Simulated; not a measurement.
# HgO2Rb2, r2SCAN: a self-consistent calculation at fixed positions

Program: an electronic-structure code (development build), plane waves with its own PAW datasets. The cell matches entry 1540109 of the Crystallography Open Database, at 1.016 times its volume per atom.

## Input

Lengths are in Å, energies in eV and positions fractional. Keys for the starting density, mixing and convergence are left out.

```yaml
crystal:
  lattice:
    - [-2.08027226, 2.08027226, 7.15655878]
    - [2.08027226, -2.08027226, 7.15655878]
    - [2.08027226, 2.08027226, -7.15655878]
  atoms:
    - { symbol: Hg, position: [0.0, 0.0, 0.0] }
    - { symbol: O, position: [0.1387, 0.1387, 0.0] }
    - { symbol: O, position: [0.8613, 0.8613, 0.0] }
    - { symbol: Rb, position: [0.333, 0.333, 0.0] }
    - { symbol: Rb, position: [0.667, 0.667, 0.0] }
kpoints:
  mp_grid: { grid: [5, 5, 6], shift: [0.5, 0.5, 0.5] }
magnetization:
  spin_polarized: false
scf:
  occupations: { method: cold, width: 0.0366 }
  lower_state_search: "off"
hamiltonian:
  pseudopotentials: { kind: paw }
  xc: r2scan
basis:
  ecutwfc: 500
```

## Result

- Free energy: -21521.5490 eV per cell, -4304.3098 eV per atom (its zero depends on the PAW datasets)
- Energy extrapolated to zero smearing: -21521.5490 eV per cell
- Valence electrons: 50
- k-points at the start of the run: 45
- Spin: not polarised

Electrons near each atom are the smooth valence density's integral over a sphere (radii in Å: Hg 1.40, O 0.95, Rb 1.40). The spheres may overlap, only waves up to 11 Å⁻¹ are summed, and the values aren't ionic charges.

| Atom | Electrons |
|---|---|
| Hg 1 | 18.84 |
| O 2 | 5.60 |
| O 3 | 5.60 |
| Rb 4 | 7.48 |
| Rb 5 | 7.48 |

Long-wave Fourier components of the smooth valence density, as its integral over the cell times exp(-iG·r), in electrons:

| h k l | d, Å | Re | Im |
|---|---|---|---|
| 1 1 -1 | 7.157 | 8.43 | 0.00 |
| 0 1 0 | 3.995 | 16.3 | 0.00 |
| 0 1 -1 | 3.995 | 16.3 | 0.00 |
| 1 0 0 | 3.995 | 16.3 | 0.00 |
| 1 0 -1 | 3.995 | 16.3 | 0.00 |
| 2 2 -2 | 3.578 | -0.65 | 0.00 |
| 1 2 -2 | 3.136 | 13.6 | 0.00 |
| 1 2 -1 | 3.136 | 13.6 | 0.00 |
| 2 1 -2 | 3.136 | 13.6 | 0.00 |
| 2 1 -1 | 3.136 | 13.6 | 0.00 |
| 0 0 1 | 2.942 | 29.3 | 0.00 |
| 1 -1 0 | 2.942 | 29.3 | 0.00 |
| 0 2 -1 | 2.721 | 6.25 | 0.00 |
| 1 1 0 | 2.721 | 6.25 | 0.00 |

This state isn't known to be the ground state.
